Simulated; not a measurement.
# O6Hg2Ge2, PBE: a self-consistent calculation at fixed positions

Program: an electronic-structure code (development build), plane waves with its own PAW datasets. The cell is a known structure type with other elements put in, then strained and with its atoms displaced. It was generated, and needn't be a real material.

## Input

Lengths are in Å, energies in eV and positions fractional. Keys for the starting density, mixing and convergence are left out.

```yaml
crystal:
  lattice:
    - [2.594656, 4.45502, 0.024319]
    - [-2.632786, 4.477034, 0.043761]
    - [-0.006269, -2.938978, 5.004444]
  atoms:
    - { symbol: O, position: [0.577209, 0.966399, 0.707744] }
    - { symbol: O, position: [0.190562, 0.583714, 0.739852] }
    - { symbol: O, position: [0.954412, 0.175158, 0.702031] }
    - { symbol: O, position: [0.452563, 0.034007, 0.302531] }
    - { symbol: O, position: [0.79603, 0.439433, 0.292446] }
    - { symbol: O, position: [0.056993, 0.792328, 0.271559] }
    - { symbol: Hg, position: [0.364833, 0.366684, 0.101255] }
    - { symbol: Hg, position: [0.629386, 0.640042, 0.919275] }
    - { symbol: Ge, position: [0.180163, 0.173526, 0.497333] }
    - { symbol: Ge, position: [0.831334, 0.868477, 0.52877] }
kpoints:
  mp_grid: { grid: [4, 4, 4], shift: [0.0, 0.0, 0.5] }
magnetization:
  spin_polarized: false
scf:
  occupations: { method: fermi_dirac }
  lower_state_search: "off"
hamiltonian:
  pseudopotentials: { kind: paw }
  xc: pbe
basis:
  ecutwfc: 420
```

## Result

- Free energy: -39615.4487 eV per cell, -3961.5449 eV per atom (its zero depends on the PAW datasets)
- Energy extrapolated to zero smearing: -39615.4446 eV per cell
- Valence electrons: 104
- k-points at the start of the run: 32
- Spin: not polarised

Electrons near each atom are the smooth valence density's integral over a sphere (radii in Å: O 0.95, Hg 1.40, Ge 1.40). The spheres may overlap, only waves up to 11 Å⁻¹ are summed, and the values aren't ionic charges.

| Atom | Electrons |
|---|---|
| O 1 | 5.79 |
| O 2 | 5.68 |
| O 3 | 5.78 |
| O 4 | 5.79 |
| O 5 | 5.66 |
| O 6 | 5.66 |
| Hg 7 | 18.67 |
| Hg 8 | 18.55 |
| Ge 9 | 13.90 |
| Ge 10 | 14.67 |

Long-wave Fourier components of the smooth valence density, as its integral over the cell times exp(-iG·r), in electrons:

| h k l | d, Å | Re | Im |
|---|---|---|---|
| 0 0 1 | 5.027 | -2.81 | 0.18 |
| 0 1 0 | 4.354 | -3.03 | -0.19 |
| 1 0 0 | 4.309 | -7.07 | -0.02 |
| 1 1 -1 | 4.264 | -2.06 | -1.67 |
| 1 1 0 | 3.868 | -15.5 | 2.99 |
| 1 0 -1 | 3.859 | -15.1 | -2.71 |
| 0 1 -1 | 3.858 | -19.6 | 0.26 |
| 0 1 1 | 2.917 | -34.7 | 6.50 |
| 1 0 1 | 2.890 | -31.0 | 1.68 |
| 1 1 -2 | 2.859 | -33.9 | -3.41 |
| 1 -1 0 | 2.614 | 27.4 | 2.47 |
| 1 2 -1 | 2.596 | 29.1 | -3.50 |
| 2 1 -1 | 2.578 | 27.5 | 0.88 |
| 1 1 1 | 2.517 | 13.4 | -0.58 |

This state isn't known to be the ground state.
